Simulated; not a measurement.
# F6CdPd, PBE +U: a self-consistent calculation at fixed positions

Program: an electronic-structure code (development build), plane waves with its own PAW datasets. The cell is strained, with displaced atoms. It was generated, and needn't be a real material.

## Input

Lengths are in Å, energies in eV and positions fractional. Keys for the starting density, mixing and convergence are left out.

```yaml
crystal:
  lattice:
    - [5.107951, 0.138435, 0.186441]
    - [-2.434087, 4.270436, -0.113402]
    - [-2.33797, 1.35533, 4.545009]
  atoms:
    - { symbol: F, position: [0.245207, 0.084852, 0.743857] }
    - { symbol: F, position: [0.885856, 0.427587, 0.738263] }
    - { symbol: F, position: [0.514671, 0.749489, 0.72473] }
    - { symbol: F, position: [0.759482, 0.939903, 0.261179] }
    - { symbol: F, position: [0.101588, 0.601534, 0.227093] }
    - { symbol: F, position: [0.435268, 0.265983, 0.250223] }
    - { symbol: Cd, position: [0.492089, 0.461095, 0.516045] }
    - { symbol: Pd, position: [0.010161, 0.990288, 0.017207] }
  symmetry: { detect: false, time_reversal: true }
kpoints:
  mp_grid: { grid: [4, 4, 4], shift: [0.0, 0.5, 0.5] }
magnetization:
  spin_polarized: true
scf:
  occupations: { method: fermi_dirac }
  lower_state_search: "off"
hamiltonian:
  pseudopotentials: { kind: paw }
  xc: pbe
  hubbard:
    projectors: all-electron-ortho-atomic
    sites: [{ species: Pd, l: d, u: 2.84, j: 0.9 }]
basis:
  ecutwfc: 420
```

## Result

- Free energy: -20069.3999 eV per cell, -2508.6750 eV per atom (its zero depends on the PAW datasets)
- Energy extrapolated to zero smearing: -20069.3587 eV per cell
- Valence electrons: 80
- k-points at the start of the run: 32
- Spin: collinear
- Total spin moment of the cell: about -0.1 μB

Electrons near each atom are the smooth valence density's integral over a sphere (radii in Å: F 0.96, Cd 1.40, Pd 1.40). The spheres may overlap, only waves up to 11 Å⁻¹ are summed, and the values aren't ionic charges. The spin moments are the program's own, from other spheres that don't overlap.

| Atom | Electrons | Spin moment, μB |
|---|---|---|
| F 1 | 6.73 | 0.02 |
| F 2 | 6.68 | 0.05 |
| F 3 | 6.60 | 0.05 |
| F 4 | 6.62 | 0.02 |
| F 5 | 6.67 | 0.01 |
| F 6 | 6.70 | 0.02 |
| Cd 7 | 19.51 | 0.09 |
| Pd 8 | 17.09 | -0.32 |

Eigenvalues of the Hubbard occupation matrices (spin up; spin down):

- Pd 8 4d: 0.42 0.50 0.98 0.99 0.99; 0.53 0.77 0.98 0.98 0.99

Long-wave Fourier components of the smooth valence density, as its integral over the cell times exp(-iG·r), in electrons:

| h k l | d, Å | Re | Im |
|---|---|---|---|
| 0 0 1 | 4.635 | -3.25 | 0.12 |
| 1 0 0 | 4.358 | -3.69 | -3.19 |
| 0 1 0 | 4.153 | -1.67 | -2.80 |
| 1 -1 -1 | 4.020 | -3.71 | 1.77 |
| 1 -1 0 | 3.768 | 25.2 | -4.99 |
| 1 0 -1 | 3.679 | 27.4 | 2.56 |
| 0 1 1 | 3.658 | 26.3 | 0.80 |
| 1 0 1 | 2.834 | 26.0 | -4.19 |
| 0 1 -1 | 2.728 | 21.8 | 6.17 |
| 1 -1 -2 | 2.614 | 23.7 | -0.38 |
| 1 1 0 | 2.575 | 12.3 | 3.76 |
| 2 -1 -1 | 2.546 | 2.23 | -4.29 |
| 1 -2 -1 | 2.456 | 7.12 | -6.60 |
| 1 -1 1 | 2.411 | -1.69 | -0.84 |

This state isn't known to be the ground state.
